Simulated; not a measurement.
# Cm2O4, PBE: a self-consistent calculation at fixed positions

Program: an electronic-structure code (development build), plane waves with its own PAW datasets. The cell is a known structure type with other elements put in, at an estimated volume. It was generated, and needn't be a real material.

## Input

Lengths are in Å, energies in eV and positions fractional. Keys for the starting density, mixing and convergence are left out.

```yaml
crystal:
  lattice:
    - [2.6780897, 2.6780897, 0.0]
    - [-2.6780897, 2.6780897, 0.0]
    - [0.0, 0.0, 5.3561794]
  atoms:
    - { symbol: Cm, position: [0.0, 0.0, 0.0], spin: 7.0 }
    - { symbol: Cm, position: [0.5, 0.5, 0.5], spin: 7.0 }
    - { symbol: O, position: [0.5, 0.0, 0.25] }
    - { symbol: O, position: [0.0, 0.5, 0.75] }
    - { symbol: O, position: [0.5, 0.0, 0.75] }
    - { symbol: O, position: [0.0, 0.5, 0.25] }
kpoints:
  mp_grid: { grid: [5, 5, 4], shift: [0.0, 0.0, 0.5] }
magnetization:
  spin_polarized: true
scf:
  occupations: { method: fermi_dirac }
hamiltonian:
  pseudopotentials: { kind: paw }
  xc: pbe
basis:
  ecutwfc: 420
```

## Result

- Free energy: -34665.2435 eV per cell, -5777.5406 eV per atom (its zero depends on the PAW datasets)
- Energy extrapolated to zero smearing: -34665.1762 eV per cell
- Valence electrons: 60
- k-points at the start of the run: 12
- Spin: collinear
- Total spin moment of the cell: about 12.0 μB

Electrons near each atom are the smooth valence density's integral over a sphere (radii in Å: Cm 1.40, O 0.95). The spheres may overlap, only waves up to 11 Å⁻¹ are summed, and the values aren't ionic charges. The spin moments are the program's own, from other spheres that don't overlap.

| Atom | Electrons | Spin moment, μB |
|---|---|---|
| Cm 1 | 15.52 | 5.73 |
| Cm 2 | 15.52 | 5.73 |
| O 3 | 5.70 | -0.10 |
| O 4 | 5.70 | -0.10 |
| O 5 | 5.70 | -0.10 |
| O 6 | 5.70 | -0.10 |

Long-wave Fourier components of the smooth valence density, as its integral over the cell times exp(-iG·r), in electrons:

| h k l | d, Å | Re | Im |
|---|---|---|---|
| 0 1 1 | 3.092 | 19.7 | 0.00 |
| 0 1 -1 | 3.092 | 19.7 | 0.00 |
| 1 0 1 | 3.092 | 19.7 | 0.00 |
| 1 0 -1 | 3.092 | 19.7 | 0.00 |
| 0 0 2 | 2.678 | 0.11 | 0.00 |
| 1 1 0 | 2.678 | 0.12 | 0.00 |
| 1 -1 0 | 2.678 | 0.12 | 0.00 |
| 0 2 0 | 1.894 | 20.9 | 0.00 |
| 1 1 2 | 1.894 | 20.9 | 0.00 |
| 1 1 -2 | 1.894 | 20.9 | 0.00 |
| 1 -1 2 | 1.894 | 20.9 | 0.00 |
| 1 -1 -2 | 1.894 | 20.9 | 0.00 |
| 2 0 0 | 1.894 | 20.9 | 0.00 |
| 1 2 1 | 1.615 | 6.63 | 0.00 |

This state isn't known to be the ground state. An open f shell has many self-consistent states, and a run often ends in a higher one.
